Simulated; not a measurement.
# Fe2O4H4, r2SCAN +U: a self-consistent calculation at fixed positions

Program: an electronic-structure code (development build), plane waves with its own PAW datasets. The cell is a known structure type with other elements put in, at an estimated volume. It was generated, and needn't be a real material.

## Input

Lengths are in Å, energies in eV and positions fractional. Keys for the starting density, mixing and convergence are left out.

```yaml
crystal:
  lattice:
    - [-1.54266044, 2.67195946, 0.0]
    - [-3.08531074, 0.0, 4.67255014]
    - [1.5426503, 2.67195946, 4.67255014]
  atoms:
    - { symbol: Fe, position: [0.0, 0.0, 0.0], spin: 4.0 }
    - { symbol: Fe, position: [0.5, 0.5, 0.5], spin: 4.0 }
    - { symbol: O, position: [0.389855, 0.943485, 0.276815] }
    - { symbol: O, position: [0.889855, 0.443485, 0.776815] }
    - { symbol: O, position: [0.110145, 0.556515, 0.223185] }
    - { symbol: O, position: [0.610145, 0.056515, 0.723185] }
    - { symbol: H, position: [0.293505, 0.039835, 0.373165] }
    - { symbol: H, position: [0.793505, 0.539835, 0.873165] }
    - { symbol: H, position: [0.206495, 0.460165, 0.126835] }
    - { symbol: H, position: [0.706495, 0.960165, 0.626835] }
kpoints:
  mp_grid: { grid: [6, 4, 4], shift: [0.0, 0.0, 0.0] }
magnetization:
  spin_polarized: true
scf:
  occupations: { method: tetrahedron }
hamiltonian:
  pseudopotentials: { kind: paw }
  xc: r2scan
  hubbard:
    projectors: all-electron-ortho-atomic
    sites: [{ species: Fe, l: d, u_eff: 6.31 }]
basis:
  ecutwfc: 500
```

## Result

- Free energy: -11307.9039 eV per cell, -1130.7904 eV per atom (its zero depends on the PAW datasets)
- Valence electrons: 60
- k-points at the start of the run: 52 (the crystal's symmetry wasn't imposed)
- Spin: collinear
- Total spin moment of the cell: about 8.0 μB

Electrons near each atom are the smooth valence density's integral over a sphere (radii in Å: Fe 1.40, O 0.95, H 0.66). The spheres may overlap, only waves up to 11 Å⁻¹ are summed, and the values aren't ionic charges. The spin moments are the program's own, from other spheres that don't overlap.

| Atom | Electrons | Spin moment, μB |
|---|---|---|
| Fe 1 | 15.74 | 3.49 |
| Fe 2 | 15.74 | 3.49 |
| O 3 | 6.04 | 0.03 |
| O 4 | 6.04 | 0.03 |
| O 5 | 6.04 | 0.03 |
| O 6 | 6.04 | 0.03 |
| H 7 | 1.26 | 0.00 |
| H 8 | 1.26 | 0.00 |
| H 9 | 1.26 | 0.00 |
| H 10 | 1.26 | 0.00 |

Long-wave Fourier components of the smooth valence density, as its integral over the cell times exp(-iG·r), in electrons:

| h k l | d, Å | Re | Im |
|---|---|---|---|
| 0 1 1 | 4.673 | 28.6 | 0.00 |
| 1 1 0 | 2.672 | 12.0 | 0.00 |
| 1 0 1 | 2.672 | 12.0 | 0.00 |
| 0 1 -1 | 2.672 | 12.1 | 0.00 |
| 0 2 2 | 2.336 | 5.63 | 0.00 |
| 1 0 -1 | 2.320 | 31.9 | 0.00 |
| 1 2 1 | 2.320 | 5.25 | 0.00 |
| 1 1 2 | 2.320 | 31.9 | 0.00 |
| 1 -1 0 | 2.320 | 5.25 | 0.00 |
| 0 0 2 | 2.320 | 5.29 | 0.00 |
| 0 2 0 | 2.320 | 32.0 | 0.00 |
| 1 2 2 | 2.192 | 0.03 | 0.00 |
| 1 -1 -1 | 2.192 | -0.03 | 0.00 |
| 1 1 -1 | 1.974 | -0.16 | 0.00 |

This state isn't known to be the ground state.
